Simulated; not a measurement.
# Cu2ZnGaS4, r2SCAN +U: a self-consistent calculation at fixed positions

Program: an electronic-structure code (development build), plane waves with its own PAW datasets. The cell is a known structure type with other elements put in, at an estimated volume. It was generated, and needn't be a real material.

## Input

Lengths are in Å, energies in eV and positions fractional. Keys for the starting density, mixing and convergence are left out.

```yaml
crystal:
  lattice:
    - [0.0, 5.4086915, 0.0]
    - [5.4086915, 0.0, 0.0]
    - [2.70434524, 2.70434524, -5.39933513]
  atoms:
    - { symbol: Cu, position: [0.0, 0.0, 0.0] }
    - { symbol: Cu, position: [0.75, 0.25, 0.5] }
    - { symbol: Zn, position: [0.25, 0.75, 0.5] }
    - { symbol: Ga, position: [0.5, 0.5, 0.0] }
    - { symbol: S, position: [0.37161, 0.88441, 0.74358] }
    - { symbol: S, position: [0.11559, 0.11519, 0.25642] }
    - { symbol: S, position: [0.88481, 0.37201, 0.74358] }
    - { symbol: S, position: [0.62799, 0.62839, 0.25642] }
kpoints:
  mp_grid: { grid: [4, 4, 4], shift: [0.0, 0.0, 0.5] }
magnetization:
  spin_polarized: true
scf:
  occupations: { method: fermi_dirac }
hamiltonian:
  pseudopotentials: { kind: paw }
  xc: r2scan
  hubbard:
    projectors: all-electron-ortho-atomic
    sites: [{ species: Cu, l: d, u_eff: 2.37 }]
basis:
  ecutwfc: 500
```

## Result

- Free energy: -24006.1372 eV per cell, -3000.7672 eV per atom (its zero depends on the PAW datasets)
- Energy extrapolated to zero smearing: -24006.0768 eV per cell
- Valence electrons: 87
- k-points at the start of the run: 12
- Spin: collinear, with every site's spin moment under 0.01 μB

Electrons near each atom are the smooth valence density's integral over a sphere (radii in Å: Cu 1.40, Zn 1.40, Ga 1.40, S 1.32). The spheres may overlap, only waves up to 11 Å⁻¹ are summed, and the values aren't ionic charges.

| Atom | Electrons |
|---|---|
| Cu 1 | 18.70 |
| Cu 2 | 18.69 |
| Zn 3 | 11.51 |
| Ga 4 | 11.99 |
| S 5 | 5.41 |
| S 6 | 5.41 |
| S 7 | 5.41 |
| S 8 | 5.41 |

Long-wave Fourier components of the smooth valence density, as its integral over the cell times exp(-iG·r), in electrons:

| h k l | d, Å | Re | Im |
|---|---|---|---|
| 0 0 1 | 5.399 | 0.03 | 0.00 |
| 0 1 0 | 4.836 | 6.53 | -6.75 |
| 0 1 1 | 4.836 | 6.53 | 6.75 |
| 1 0 0 | 4.836 | 6.53 | 6.75 |
| 1 0 1 | 4.836 | 6.53 | -6.75 |
| 1 -1 0 | 3.825 | 0.64 | 0.00 |
| 1 1 1 | 3.825 | 0.64 | 0.00 |
| 1 1 2 | 3.121 | 47.4 | 11.2 |
| 1 -1 1 | 3.121 | 47.4 | -11.2 |
| 1 -1 -1 | 3.121 | 47.4 | 11.2 |
| 1 1 0 | 3.121 | 47.4 | -11.2 |
| 0 1 2 | 2.997 | 5.32 | -6.19 |
| 0 1 -1 | 2.997 | 5.32 | 6.19 |
| 1 0 2 | 2.997 | 5.32 | 6.19 |

This state isn't known to be the ground state.
